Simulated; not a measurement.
# Os2Si2Sm, PBE: a self-consistent calculation at fixed positions

Program: an electronic-structure code (development build), plane waves with its own PAW datasets. The cell matches entry 1538223 of the Crystallography Open Database, at 0.981 times its volume per atom.

## Input

Lengths are in Å, energies in eV and positions fractional. Keys for the starting density, mixing and convergence are left out.

```yaml
crystal:
  lattice:
    - [0.0, 4.121876, 0.0]
    - [4.121876, 0.0, 0.0]
    - [2.060938, 2.060938, -4.874027]
  atoms:
    - { symbol: Os, position: [0.75, 0.25, 0.5] }
    - { symbol: Os, position: [0.25, 0.75, 0.5] }
    - { symbol: Si, position: [0.375, 0.375, 0.25] }
    - { symbol: Si, position: [0.625, 0.625, 0.75] }
    - { symbol: Sm, position: [0.0, 0.0, 0.0] }
kpoints:
  mp_grid: { grid: [5, 5, 4], shift: [0.0, 0.0, 0.0] }
magnetization:
  spin_polarized: false
scf:
  occupations: { method: fermi_dirac }
  lower_state_search: "off"
hamiltonian:
  pseudopotentials: { kind: paw }
  xc: pbe
basis:
  ecutwfc: 420
```

## Result

- Free energy: -32284.1831 eV per cell, -6456.8366 eV per atom (its zero depends on the PAW datasets)
- Energy extrapolated to zero smearing: -32283.8231 eV per cell
- Valence electrons: 56
- k-points at the start of the run: 33
- Spin: not polarised

Electrons near each atom are the smooth valence density's integral over a sphere (radii in Å: Os 1.40, Si 1.40, Sm 1.40). The spheres may overlap, only waves up to 11 Å⁻¹ are summed, and the values aren't ionic charges.

| Atom | Electrons |
|---|---|
| Os 1 | 15.15 |
| Os 2 | 15.15 |
| Si 3 | 4.15 |
| Si 4 | 4.15 |
| Sm 5 | 13.74 |

Long-wave Fourier components of the smooth valence density, as its integral over the cell times exp(-iG·r), in electrons:

| h k l | d, Å | Re | Im |
|---|---|---|---|
| 0 0 1 | 4.874 | -13.4 | 0.00 |
| 0 1 0 | 3.796 | 7.98 | 0.00 |
| 0 1 1 | 3.796 | 7.98 | 0.00 |
| 1 0 0 | 3.796 | 7.98 | 0.00 |
| 1 0 1 | 3.796 | 7.98 | 0.00 |
| 1 1 1 | 2.915 | -7.27 | 0.00 |
| 1 -1 0 | 2.915 | -7.27 | 0.00 |
| 0 1 2 | 2.552 | 8.11 | 0.00 |
| 0 1 -1 | 2.552 | 8.11 | 0.00 |
| 1 0 2 | 2.552 | 8.11 | 0.00 |
| 1 0 -1 | 2.552 | 8.11 | 0.00 |
| 1 1 0 | 2.502 | 21.6 | 0.00 |
| 1 1 2 | 2.502 | 21.6 | 0.00 |
| 1 -1 1 | 2.502 | 21.6 | 0.00 |

This state isn't known to be the ground state.
